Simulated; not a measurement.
# C8H7, a composed functional: a self-consistent calculation at fixed positions

Program: an electronic-structure code (development build), plane waves with its own PAW datasets. The cell is a crystal's, with a point defect. It was generated, and needn't be a real material.

## Input

Lengths are in Å, energies in eV and positions fractional. Keys for the starting density, mixing and convergence are left out.

```yaml
crystal:
  lattice:
    - [5.971894, -0.011341, -0.008582]
    - [-0.011341, 5.954585, -0.013121]
    - [-0.008582, -0.013121, 5.9693]
  atoms:
    - { symbol: C, position: [0.077729, 0.058256, 0.058074] }
    - { symbol: C, position: [0.450191, 0.948642, 0.546462] }
    - { symbol: C, position: [0.560188, 0.445344, 0.934001] }
    - { symbol: C, position: [0.956059, 0.552723, 0.45376] }
    - { symbol: C, position: [0.943509, 0.945754, 0.959422] }
    - { symbol: C, position: [0.557378, 0.047983, 0.447064] }
    - { symbol: C, position: [0.440572, 0.545341, 0.06424] }
    - { symbol: C, position: [0.061626, 0.449814, 0.544751] }
    - { symbol: H, position: [0.163151, 0.157513, 0.146209] }
    - { symbol: H, position: [0.640693, 0.349436, 0.847861] }
    - { symbol: H, position: [0.845289, 0.653536, 0.354882] }
    - { symbol: H, position: [0.843134, 0.842539, 0.843016] }
    - { symbol: H, position: [0.650645, 0.156211, 0.347766] }
    - { symbol: H, position: [0.348583, 0.657445, 0.15938] }
    - { symbol: H, position: [0.157753, 0.349343, 0.641068] }
kpoints:
  mp_grid: { grid: [3, 3, 3], shift: [0.5, 0.0, 0.5] }
magnetization:
  spin_polarized: false
scf:
  occupations: { method: fermi_dirac }
  lower_state_search: "off"
hamiltonian:
  pseudopotentials: { kind: paw }
  xc: { exchange: { b88: 0.66, pbe: 0.34 }, correlation: pbesol }
basis:
  ecutwfc: 420
```

## Result

- Free energy: -2112.5483 eV per cell, -140.8366 eV per atom (its zero depends on the PAW datasets)
- Energy extrapolated to zero smearing: -2112.4639 eV per cell
- Valence electrons: 39
- k-points at the start of the run: 14
- Spin: not polarised

Electrons near each atom are the smooth valence density's integral over a sphere (radii in Å: C 1.06, H 0.66). The spheres may overlap, only waves up to 11 Å⁻¹ are summed, and the values aren't ionic charges.

| Atom | Electrons |
|---|---|
| C 1 | 4.66 |
| C 2 | 4.53 |
| C 3 | 4.65 |
| C 4 | 5.03 |
| C 5 | 4.49 |
| C 6 | 5.00 |
| C 7 | 4.50 |
| C 8 | 5.09 |
| H 9 | 1.05 |
| H 10 | 1.10 |
| H 11 | 0.85 |
| H 12 | 0.81 |
| H 13 | 0.90 |
| H 14 | 0.90 |
| H 15 | 0.94 |

Long-wave Fourier components of the smooth valence density, as its integral over the cell times exp(-iG·r), in electrons:

| h k l | d, Å | Re | Im |
|---|---|---|---|
| 1 0 0 | 5.972 | 0.20 | -0.04 |
| 0 0 1 | 5.969 | -0.06 | -1.15 |
| 0 1 0 | 5.955 | -0.58 | -0.82 |
| 1 0 -1 | 4.228 | 0.62 | -0.61 |
| 0 1 -1 | 4.225 | -0.03 | 0.79 |
| 1 -1 0 | 4.225 | 0.48 | -0.12 |
| 1 0 1 | 4.216 | -1.26 | -0.37 |
| 1 1 0 | 4.209 | -0.97 | 1.02 |
| 0 1 1 | 4.206 | 0.98 | -0.75 |
| 1 -1 1 | 3.450 | 19.2 | -0.35 |
| 1 1 -1 | 3.448 | 19.7 | -0.87 |
| 1 -1 -1 | 3.447 | 18.5 | -1.31 |
| 1 1 1 | 3.431 | 18.4 | -1.04 |
| 2 0 0 | 2.986 | 12.8 | -1.77 |

This state isn't known to be the ground state.
